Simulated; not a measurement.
# TmHg, a composed functional: a self-consistent calculation at fixed positions

Program: an electronic-structure code (development build), plane waves with its own PAW datasets. The cell matches entry 1523867 of the Crystallography Open Database, at 1.015 times its volume per atom.

## Input

Lengths are in Å, energies in eV and positions fractional. Keys for the starting density, mixing and convergence are left out.

```yaml
crystal:
  lattice:
    - [3.6497597, 0.0, 0.0]
    - [0.0, 3.6497597, 0.0]
    - [0.0, 0.0, 3.6497597]
  atoms:
    - { symbol: Tm, position: [0.5, 0.5, 0.5], spin: 2.0 }
    - { symbol: Hg, position: [0.0, 0.0, 0.0] }
kpoints:
  mp_grid: { grid: [5, 5, 5], shift: [0, 0, 0] }
magnetization:
  spin_polarized: true
scf:
  occupations: { method: fermi_dirac }
hamiltonian:
  pseudopotentials: { kind: paw }
  xc:
    exchange: pbe
    correlation: pbe
    exx: { coeff: 0.335, omega: 0.255 }
basis:
  ecutwfc: 420
```

## Result

- Free energy: -26729.5787 eV per cell, -13364.7893 eV per atom (its zero depends on the PAW datasets)
- Energy extrapolated to zero smearing: -26729.5552 eV per cell
- Valence electrons: 43
- k-points at the start of the run: 10
- Spin: collinear
- Total spin moment of the cell: about 2.4 μB

Electrons near each atom are the smooth valence density's integral over a sphere (radii in Å: Tm 1.40, Hg 1.40). The spheres may overlap, only waves up to 11 Å⁻¹ are summed, and the values aren't ionic charges. The spin moments are the program's own, from other spheres that don't overlap.

| Atom | Electrons | Spin moment, μB |
|---|---|---|
| Tm 1 | 20.52 | 2.15 |
| Hg 2 | 18.83 | 0.04 |

Long-wave Fourier components of the smooth valence density, as its integral over the cell times exp(-iG·r), in electrons:

| h k l | d, Å | Re | Im |
|---|---|---|---|
| 0 0 1 | 3.650 | -2.73 | 0.00 |
| 0 1 0 | 3.650 | -2.73 | 0.00 |
| 1 0 0 | 3.650 | -2.73 | 0.00 |
| 0 1 1 | 2.581 | 24.9 | 0.00 |
| 0 1 -1 | 2.581 | 24.9 | 0.00 |
| 1 0 1 | 2.581 | 24.9 | 0.00 |
| 1 0 -1 | 2.581 | 24.9 | 0.00 |
| 1 1 0 | 2.581 | 24.9 | 0.00 |
| 1 -1 0 | 2.581 | 24.9 | 0.00 |
| 1 1 1 | 2.107 | -3.77 | 0.00 |
| 1 1 -1 | 2.107 | -3.79 | 0.00 |
| 1 -1 1 | 2.107 | -3.79 | 0.00 |
| 1 -1 -1 | 2.107 | -3.77 | 0.00 |
| 0 0 2 | 1.825 | 17.0 | 0.00 |

This state isn't known to be the ground state. An open f shell has many self-consistent states, and a run often ends in a higher one.
